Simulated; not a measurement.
# F6Li2Ir, PBE: a self-consistent calculation at fixed positions

Program: an electronic-structure code (development build), plane waves with its own PAW datasets. The cell is a known structure type with other elements put in, then strained and with its atoms displaced. It was generated, and needn't be a real material.

## Input

Lengths are in Å, energies in eV and positions fractional. Keys for the starting density, mixing and convergence are left out.

```yaml
crystal:
  lattice:
    - [4.986218, 0.147343, 0.038161]
    - [-2.365506, 4.267419, 0.022199]
    - [0.030658, 0.038293, 4.001967]
  atoms:
    - { symbol: F, position: [0.16793, 0.832772, 0.230609] }
    - { symbol: F, position: [0.174343, 0.325797, 0.233285] }
    - { symbol: F, position: [0.686079, 0.841766, 0.216649] }
    - { symbol: F, position: [0.843084, 0.170634, 0.773243] }
    - { symbol: F, position: [0.322994, 0.160005, 0.770469] }
    - { symbol: F, position: [0.846848, 0.67489, 0.767202] }
    - { symbol: Li, position: [0.330371, 0.667909, 0.700445] }
    - { symbol: Li, position: [0.672226, 0.338317, 0.290094] }
    - { symbol: Ir, position: [0.993681, 0.994528, 0.009284] }
kpoints:
  mp_grid: { grid: [4, 4, 5], shift: [0.5, 0.0, 0.5] }
magnetization:
  spin_polarized: false
scf:
  occupations: { method: fermi_dirac }
  lower_state_search: "off"
hamiltonian:
  pseudopotentials: { kind: paw }
  xc: pbe
basis:
  ecutwfc: 420
```

## Result

- Free energy: -17185.7357 eV per cell, -1909.5262 eV per atom (its zero depends on the PAW datasets)
- Energy extrapolated to zero smearing: -17185.6487 eV per cell
- Valence electrons: 65
- k-points at the start of the run: 40
- Spin: not polarised

Electrons near each atom are the smooth valence density's integral over a sphere (radii in Å: F 0.96, Li 1.40, Ir 1.40). The spheres may overlap, only waves up to 11 Å⁻¹ are summed, and the values aren't ionic charges.

| Atom | Electrons |
|---|---|
| F 1 | 7.02 |
| F 2 | 6.96 |
| F 3 | 7.19 |
| F 4 | 7.02 |
| F 5 | 6.95 |
| F 6 | 6.98 |
| Li 7 | 2.40 |
| Li 8 | 2.39 |
| Ir 9 | 21.10 |

Long-wave Fourier components of the smooth valence density, as its integral over the cell times exp(-iG·r), in electrons:

| h k l | d, Å | Re | Im |
|---|---|---|---|
| 1 0 0 | 4.432 | 18.6 | -0.05 |
| 0 1 0 | 4.335 | 17.6 | 0.34 |
| 1 -1 0 | 4.212 | 17.5 | -0.43 |
| 0 0 1 | 4.001 | 15.9 | -0.63 |
| 1 0 1 | 3.003 | 5.07 | 0.99 |
| 0 1 1 | 2.967 | 17.3 | -0.10 |
| 1 0 -1 | 2.937 | 16.4 | 0.91 |
| 0 1 -1 | 2.913 | 5.26 | 1.05 |
| 1 -1 1 | 2.906 | 16.8 | -0.71 |
| 1 -1 -1 | 2.896 | 4.95 | 1.47 |
| 1 1 0 | 2.566 | 1.84 | 1.12 |
| 2 -1 0 | 2.490 | 1.61 | 0.19 |
| 1 -2 0 | 2.438 | 1.49 | 0.44 |
| 2 0 0 | 2.216 | -8.66 | 1.73 |

This state isn't known to be the ground state.
